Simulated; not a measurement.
# CaAu2Ge2Al2Ag2Te4, a composed functional: a self-consistent calculation at fixed positions

Program: an electronic-structure code (development build), plane waves with its own PAW datasets. The cell is a stack of two films. It was generated, and needn't be a real material.

## Input

Lengths are in Å, energies in eV and positions fractional. Keys for the starting density, mixing and convergence are left out.

```yaml
crystal:
  lattice:
    - [6.124684, -0.000399, 0.089376]
    - [0.00039, -6.283629, -0.059332]
    - [0.127631, 0.086567, 9.155738]
  atoms:
    - { symbol: Ca, position: [0.866983, 0.88191, 0.154117] }
    - { symbol: Au, position: [0.612994, 0.365623, 0.145595] }
    - { symbol: Au, position: [0.064404, 0.356441, 0.13855] }
    - { symbol: Ge, position: [0.296947, 0.038068, 0.222004] }
    - { symbol: Ge, position: [0.354588, 0.672405, 0.087597] }
    - { symbol: Al, position: [0.073223, 0.989735, 0.362847] }
    - { symbol: Al, position: [0.508877, 0.016895, 0.705969] }
    - { symbol: Ag, position: [0.556249, 0.513505, 0.386496] }
    - { symbol: Ag, position: [0.038291, 0.481164, 0.738016] }
    - { symbol: Te, position: [0.281881, 0.234013, 0.878557] }
    - { symbol: Te, position: [0.84327, 0.230737, 0.547969] }
    - { symbol: Te, position: [0.803676, 0.716108, 0.881884] }
    - { symbol: Te, position: [0.290012, 0.80107, 0.533548] }
kpoints:
  mp_grid: { grid: [3, 3, 2], shift: [0.0, 0.5, 0.0] }
magnetization:
  spin_polarized: false
scf:
  occupations: { method: fermi_dirac, width: 0.0887 }
  lower_state_search: "off"
hamiltonian:
  pseudopotentials: { kind: paw }
  xc: { exchange: { slater: 0.49, b88: 0.51 }, correlation: lda }
basis:
  ecutwfc: 420
```

## Result

- Free energy: -80495.2547 eV per cell, -6191.9427 eV per atom (its zero depends on the PAW datasets)
- Energy extrapolated to zero smearing: -80495.1928 eV per cell
- Valence electrons: 184
- k-points at the start of the run: 10
- Spin: not polarised

Electrons near each atom are the smooth valence density's integral over a sphere (radii in Å: Ca 1.40, Au 1.40, Ge 1.40, Al 1.40, Ag 1.40, Te 1.40). The spheres may overlap, only waves up to 11 Å⁻¹ are summed, and the values aren't ionic charges.

| Atom | Electrons |
|---|---|
| Ca 1 | 8.66 |
| Au 2 | 17.94 |
| Au 3 | 17.89 |
| Ge 4 | 13.33 |
| Ge 5 | 12.76 |
| Al 6 | 3.10 |
| Al 7 | 2.07 |
| Ag 8 | 18.14 |
| Ag 9 | 18.32 |
| Te 10 | 14.26 |
| Te 11 | 14.20 |
| Te 12 | 14.27 |
| Te 13 | 14.34 |

Long-wave Fourier components of the smooth valence density, as its integral over the cell times exp(-iG·r), in electrons:

| h k l | d, Å | Re | Im |
|---|---|---|---|
| 0 0 1 | 9.152 | 17.0 | -20.9 |
| 0 1 0 | 6.283 | -34.6 | -13.6 |
| 1 0 0 | 6.123 | 3.42 | -12.8 |
| 0 1 -1 | 5.226 | 0.31 | -2.19 |
| 1 0 1 | 5.157 | 4.24 | 20.8 |
| 0 1 1 | 5.135 | -14.3 | -6.60 |
| 1 0 -1 | 5.023 | 6.99 | -33.1 |
| 0 0 2 | 4.576 | -6.48 | -24.3 |
| 1 1 0 | 4.386 | 2.75 | -24.2 |
| 1 -1 0 | 4.384 | -0.83 | -3.42 |
| 1 -1 1 | 4.006 | 12.7 | -18.9 |
| 1 1 1 | 3.966 | -50.6 | -22.5 |
| 1 1 -1 | 3.944 | -22.7 | 52.7 |
| 1 -1 -1 | 3.903 | 31.8 | 12.4 |

This state isn't known to be the ground state.
